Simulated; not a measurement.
# C2H4Cl2F2, r2SCAN: a self-consistent calculation at fixed positions

Program: an electronic-structure code (development build), plane waves with its own PAW datasets. The cell is strained, with displaced atoms. It was generated, and needn't be a real material.

## Input

Lengths are in Å, energies in eV and positions fractional. Keys for the starting density, mixing and convergence are left out.

```yaml
crystal:
  lattice:
    - [6.750499, -0.036201, -0.104396]
    - [-0.022187, 4.181918, 0.041615]
    - [-1.638127, 0.056242, 4.890478]
  atoms:
    - { symbol: C, position: [0.194176, 0.865215, 0.350314] }
    - { symbol: C, position: [0.796685, 0.362263, 0.650327] }
    - { symbol: H, position: [0.129354, 0.585282, 0.291217] }
    - { symbol: H, position: [0.84369, 0.111869, 0.68844] }
    - { symbol: H, position: [0.259806, 0.860223, 0.57864] }
    - { symbol: H, position: [0.733426, 0.394702, 0.426701] }
    - { symbol: Cl, position: [0.362884, 0.971662, 0.188517] }
    - { symbol: Cl, position: [0.63555, 0.489511, 0.833158] }
    - { symbol: F, position: [0.003945, 0.013416, 0.25748] }
    - { symbol: F, position: [0.994652, 0.547294, 0.748759] }
kpoints:
  mp_grid: { grid: [3, 4, 4], shift: [0.5, 0.5, 0.0] }
magnetization:
  spin_polarized: false
scf:
  occupations: { method: fermi_dirac }
  lower_state_search: "off"
hamiltonian:
  pseudopotentials: { kind: paw }
  xc: r2scan
basis:
  ecutwfc: 500
```

## Result

- Free energy: -4353.6893 eV per cell, -435.3689 eV per atom (its zero depends on the PAW datasets)
- Energy extrapolated to zero smearing: -4353.6893 eV per cell
- Valence electrons: 40
- k-points at the start of the run: 24
- Spin: not polarised

Electrons near each atom are the smooth valence density's integral over a sphere (radii in Å: C 1.06, H 0.66, Cl 1.28, F 0.96). The spheres may overlap, only waves up to 11 Å⁻¹ are summed, and the values aren't ionic charges.

| Atom | Electrons |
|---|---|
| C 1 | 4.75 |
| C 2 | 4.45 |
| H 3 | 0.72 |
| H 4 | 0.88 |
| H 5 | 0.85 |
| H 6 | 0.87 |
| Cl 7 | 6.48 |
| Cl 8 | 6.36 |
| F 9 | 6.86 |
| F 10 | 6.75 |

Long-wave Fourier components of the smooth valence density, as its integral over the cell times exp(-iG·r), in electrons:

| h k l | d, Å | Re | Im |
|---|---|---|---|
| 1 0 0 | 6.368 | 8.58 | 0.14 |
| 0 0 1 | 4.864 | -1.32 | -0.30 |
| 1 0 -1 | 4.689 | 7.96 | 0.41 |
| 0 1 0 | 4.181 | -0.02 | 1.82 |
| 1 -1 0 | 3.501 | -5.70 | -10.7 |
| 1 1 0 | 3.489 | 6.25 | -8.60 |
| 1 0 1 | 3.364 | -13.4 | 0.21 |
| 0 1 1 | 3.202 | 1.30 | -18.4 |
| 2 0 -1 | 3.194 | -0.01 | -0.08 |
| 2 0 0 | 3.184 | 4.67 | -0.21 |
| 1 -1 -1 | 3.155 | 1.62 | 6.43 |
| 0 1 -1 | 3.140 | -2.53 | 18.3 |
| 1 1 -1 | 3.088 | -1.32 | 6.59 |
| 1 1 1 | 2.636 | -3.63 | -6.71 |

This state isn't known to be the ground state.
